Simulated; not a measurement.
# Ru6C2, PBE: a self-consistent calculation at fixed positions

Program: an electronic-structure code (development build), plane waves with its own PAW datasets. The cell is a known structure type with other elements put in, at an estimated volume. It was generated, and needn't be a real material.

## Input

Lengths are in Å, energies in eV and positions fractional. Keys for the starting density, mixing and convergence are left out.

```yaml
crystal:
  lattice:
    - [4.82509, 0.0, 0.0]
    - [-2.412545, 4.178657, 0.0]
    - [-2.412545, 1.392886, 4.564039]
  atoms:
    - { symbol: Ru, position: [0.5833, 0.75, 0.75] }
    - { symbol: Ru, position: [0.25, 0.0833, 0.75] }
    - { symbol: Ru, position: [0.9167, 0.4167, 0.75] }
    - { symbol: Ru, position: [0.4167, 0.25, 0.25] }
    - { symbol: Ru, position: [0.75, 0.9167, 0.25] }
    - { symbol: Ru, position: [0.0833, 0.5833, 0.25] }
    - { symbol: C, position: [0.0, 0.0, 0.0] }
    - { symbol: C, position: [0.5, 0.5, 0.5] }
kpoints:
  mp_grid: { grid: [5, 5, 4], shift: [0.5, 0.5, 0.0] }
magnetization:
  spin_polarized: false
scf:
  occupations: { method: gaussian, width: 0.0192 }
  lower_state_search: "off"
hamiltonian:
  pseudopotentials: { kind: paw }
  xc: pbe
basis:
  ecutwfc: 420
```

## Result

- Free energy: -35770.9359 eV per cell, -4471.3670 eV per atom (its zero depends on the PAW datasets)
- Energy extrapolated to zero smearing: -35770.9353 eV per cell
- Valence electrons: 104
- k-points at the start of the run: 33
- Spin: not polarised

Electrons near each atom are the smooth valence density's integral over a sphere (radii in Å: Ru 1.40, C 1.06). The spheres may overlap, only waves up to 11 Å⁻¹ are summed, and the values aren't ionic charges.

| Atom | Electrons |
|---|---|
| Ru 1 | 15.68 |
| Ru 2 | 15.68 |
| Ru 3 | 15.68 |
| Ru 4 | 15.68 |
| Ru 5 | 15.68 |
| Ru 6 | 15.68 |
| C 7 | 4.59 |
| C 8 | 4.59 |

Long-wave Fourier components of the smooth valence density, as its integral over the cell times exp(-iG·r), in electrons:

| h k l | d, Å | Re | Im |
|---|---|---|---|
| 0 1 1 | 3.567 | 5.36 | 0.00 |
| 1 0 -1 | 3.567 | 5.36 | 0.00 |
| 1 -1 0 | 3.567 | 5.36 | 0.00 |
| 0 1 -1 | 2.648 | 3.95 | 0.00 |
| 1 0 1 | 2.648 | 3.95 | 0.00 |
| 1 -1 -2 | 2.648 | 3.95 | 0.00 |
| 1 1 0 | 2.413 | -19.2 | 0.00 |
| 1 -2 -1 | 2.413 | -19.2 | 0.00 |
| 2 -1 -1 | 2.413 | -19.2 | 0.00 |
| 0 0 2 | 2.282 | -39.0 | 0.00 |
| 1 1 -1 | 2.133 | -33.2 | 0.00 |
| 1 -2 0 | 2.133 | 33.1 | 0.00 |
| 1 -2 -2 | 2.133 | -33.2 | 0.00 |
| 1 1 1 | 2.133 | 33.2 | 0.00 |

This state isn't known to be the ground state.
